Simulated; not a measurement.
# PbC, r2SCAN: a self-consistent calculation at fixed positions

Program: an electronic-structure code (development build), plane waves with its own PAW datasets. The cell is a known structure type with other elements put in, then strained and with its atoms displaced. It was generated, and needn't be a real material.

## Input

Lengths are in Å, energies in eV and positions fractional. Keys for the starting density, mixing and convergence are left out.

```yaml
crystal:
  lattice:
    - [0.046426, 2.529665, 2.526024]
    - [2.788097, -0.082955, 2.655405]
    - [2.654538, 2.525487, 0.050604]
  atoms:
    - { symbol: Pb, position: [0.960767, 0.96717, 0.068435] }
    - { symbol: C, position: [0.242298, 0.229555, 0.223843] }
kpoints:
  mp_grid: { grid: [6, 6, 6], shift: [0.0, 0.0, 0.0] }
magnetization:
  spin_polarized: false
scf:
  occupations: { method: cold, width: 0.0185 }
  lower_state_search: "off"
hamiltonian:
  pseudopotentials: { kind: paw }
  xc: r2scan
basis:
  ecutwfc: 500
```

## Result

- Free energy: -12169.2609 eV per cell, -6084.6305 eV per atom (its zero depends on the PAW datasets)
- Energy extrapolated to zero smearing: -12169.2609 eV per cell
- Valence electrons: 18
- k-points at the start of the run: 112
- Spin: not polarised

Electrons near each atom are the smooth valence density's integral over a sphere (radii in Å: Pb 1.40, C 1.06). The spheres may overlap, only waves up to 11 Å⁻¹ are summed, and the values aren't ionic charges.

| Atom | Electrons |
|---|---|
| Pb 1 | 12.30 |
| C 2 | 3.72 |

Long-wave Fourier components of the smooth valence density, as its integral over the cell times exp(-iG·r), in electrons:

| h k l | d, Å | Re | Im |
|---|---|---|---|
| 0 1 0 | 3.144 | 8.01 | -0.95 |
| 1 1 1 | 3.013 | 6.69 | 2.53 |
| 1 0 0 | 2.944 | 7.24 | -0.63 |
| 0 0 1 | 2.942 | 7.03 | -5.37 |
| 0 1 1 | 2.692 | 4.48 | -2.06 |
| 1 0 1 | 2.567 | 4.29 | -1.56 |
| 1 1 0 | 2.560 | 3.74 | 2.40 |
| 1 2 1 | 1.921 | 4.82 | 1.38 |
| 1 -1 0 | 1.888 | 4.85 | 0.06 |
| 0 1 -1 | 1.840 | 3.84 | 2.21 |
| 1 1 2 | 1.829 | 4.10 | -1.07 |
| 1 0 -1 | 1.796 | 3.53 | 2.13 |
| 2 1 1 | 1.787 | 4.08 | 1.21 |
| 0 2 1 | 1.660 | 2.67 | 0.49 |

This state isn't known to be the ground state.
